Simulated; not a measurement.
# Na2Au2O4, r2SCAN: a self-consistent calculation at fixed positions

Program: an electronic-structure code (development build), plane waves with its own PAW datasets. The cell is strained, with displaced atoms. It was generated, and needn't be a real material.

## Input

Lengths are in Å, energies in eV and positions fractional. Keys for the starting density, mixing and convergence are left out.

```yaml
crystal:
  lattice:
    - [4.038658, -0.004155, 0.008363]
    - [2.025394, -5.762584, 0.035003]
    - [-0.012205, 0.030814, -5.762127]
  atoms:
    - { symbol: Na, position: [0.336044, 0.368723, 0.770234] }
    - { symbol: Na, position: [0.701257, 0.621427, 0.244652] }
    - { symbol: Au, position: [0.005715, 0.082175, 0.741766] }
    - { symbol: Au, position: [0.027704, 0.980138, 0.284449] }
    - { symbol: O, position: [0.091574, 0.752567, 0.983891] }
    - { symbol: O, position: [0.821998, 0.288038, 0.507179] }
    - { symbol: O, position: [0.937765, 0.234353, 0.974336] }
    - { symbol: O, position: [0.150384, 0.738731, 0.501905] }
kpoints:
  mp_grid: { grid: [5, 3, 3], shift: [0.5, 0.5, 0.0] }
magnetization:
  spin_polarized: false
scf:
  occupations: { method: fermi_dirac }
  lower_state_search: "off"
hamiltonian:
  pseudopotentials: { kind: paw }
  xc: r2scan
basis:
  ecutwfc: 500
```

## Result

- Free energy: -31568.2191 eV per cell, -3946.0274 eV per atom (its zero depends on the PAW datasets)
- Energy extrapolated to zero smearing: -31568.2046 eV per cell
- Valence electrons: 80
- k-points at the start of the run: 23
- Spin: not polarised

Electrons near each atom are the smooth valence density's integral over a sphere (radii in Å: Na 1.40, Au 1.40, O 0.95). The spheres may overlap, only waves up to 11 Å⁻¹ are summed, and the values aren't ionic charges.

| Atom | Electrons |
|---|---|
| Na 1 | 8.41 |
| Na 2 | 8.26 |
| Au 3 | 19.17 |
| Au 4 | 18.05 |
| O 5 | 5.46 |
| O 6 | 5.68 |
| O 7 | 6.07 |
| O 8 | 5.62 |

Long-wave Fourier components of the smooth valence density, as the integral over the cell of the density times exp(-iG·r), in electrons:

| h k l | d, Å | Re | Im |
|---|---|---|---|
| 0 0 1 | 5.762 | -3.19 | 2.05 |
| 0 1 0 | 5.760 | 18.0 | -5.97 |
| 0 1 -1 | 4.096 | -22.0 | 0.48 |
| 0 1 1 | 4.052 | 17.3 | -1.69 |
| 1 1 0 | 3.814 | 32.9 | -7.60 |
| 1 0 0 | 3.809 | 35.2 | -2.58 |
| 1 1 -1 | 3.191 | 0.56 | 0.51 |
| 1 0 -1 | 3.178 | -10.8 | -1.31 |
| 1 0 1 | 3.177 | 10.1 | -1.02 |
| 1 1 1 | 3.169 | -12.3 | 1.16 |
| 0 0 2 | 2.881 | -17.0 | 6.52 |
| 0 2 0 | 2.880 | -0.52 | -6.22 |
| 1 2 0 | 2.786 | 14.4 | -8.67 |
| 1 -1 0 | 2.780 | 20.6 | -0.79 |

This state isn't known to be the ground state.
